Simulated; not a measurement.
# O8As2Tb2, PBE: a self-consistent calculation at fixed positions

Program: an electronic-structure code (development build), plane waves with its own PAW datasets. The cell is strained, with displaced atoms. It was generated, and needn't be a real material.

## Input

Lengths are in Å, energies in eV and positions fractional. Keys for the starting density, mixing and convergence are left out.

```yaml
crystal:
  lattice:
    - [-3.403346, 3.43079, 3.19725]
    - [3.319699, -3.489228, 3.168981]
    - [3.504648, 3.59053, -3.26278]
  atoms:
    - { symbol: O, position: [0.508469, 0.329555, 0.185505] }
    - { symbol: O, position: [0.075062, 0.399213, 0.308794] }
    - { symbol: O, position: [0.132408, 0.323625, 0.807737] }
    - { symbol: O, position: [0.093526, 0.787829, 0.710026] }
    - { symbol: O, position: [0.223504, 0.908022, 0.299289] }
    - { symbol: O, position: [0.67337, 0.477215, 0.819045] }
    - { symbol: O, position: [0.610723, 0.937524, 0.669927] }
    - { symbol: O, position: [0.685254, 0.872909, 0.180568] }
    - { symbol: As, position: [0.511729, 0.523595, 0.987743] }
    - { symbol: As, position: [0.256272, 0.746365, 0.501821] }
    - { symbol: Tb, position: [0.027119, 0.002757, 0.009917] }
    - { symbol: Tb, position: [0.750416, 0.239054, 0.483452] }
kpoints:
  mp_grid: { grid: [4, 4, 4], shift: [0.0, 0.5, 0.5] }
magnetization:
  spin_polarized: false
scf:
  occupations: { method: fermi_dirac }
  lower_state_search: "off"
hamiltonian:
  pseudopotentials: { kind: paw }
  xc: pbe
basis:
  ecutwfc: 420
```

## Result

- Free energy: -34133.4053 eV per cell, -2844.4504 eV per atom (its zero depends on the PAW datasets)
- Energy extrapolated to zero smearing: -34132.5622 eV per cell
- Valence electrons: 116
- k-points at the start of the run: 32
- Spin: not polarised

Electrons near each atom are the smooth valence density's integral over a sphere (radii in Å: O 0.95, As 1.40, Tb 1.40). The spheres may overlap, only waves up to 11 Å⁻¹ are summed, and the values aren't ionic charges.

| Atom | Electrons |
|---|---|
| O 1 | 5.69 |
| O 2 | 5.91 |
| O 3 | 5.73 |
| O 4 | 5.77 |
| O 5 | 5.77 |
| O 6 | 5.91 |
| O 7 | 5.82 |
| O 8 | 5.93 |
| As 9 | 16.74 |
| As 10 | 16.76 |
| Tb 11 | 17.07 |
| Tb 12 | 17.00 |

Long-wave Fourier components of the smooth valence density, as its integral over the cell times exp(-iG·r), in electrons:

| h k l | d, Å | Re | Im |
|---|---|---|---|
| 0 0 1 | 4.963 | 1.10 | -1.58 |
| 1 -1 0 | 4.822 | -0.97 | 0.03 |
| 0 1 -1 | 4.757 | 1.70 | 4.64 |
| 1 0 -1 | 4.716 | 1.08 | -1.59 |
| 1 0 0 | 4.673 | 1.87 | -0.10 |
| 0 1 0 | 4.593 | 3.51 | -0.69 |
| 1 -1 1 | 3.509 | 52.8 | -3.05 |
| 1 -1 -1 | 3.410 | 51.3 | -5.02 |
| 1 1 -1 | 3.182 | -1.39 | -4.50 |
| 0 1 -2 | 2.861 | -6.16 | 11.3 |
| 1 0 -2 | 2.825 | -4.99 | -3.12 |
| 1 0 1 | 2.797 | -2.85 | 2.05 |
| 1 -2 1 | 2.780 | -4.49 | -10.5 |
| 2 -1 0 | 2.771 | -6.28 | 2.08 |

This state isn't known to be the ground state.
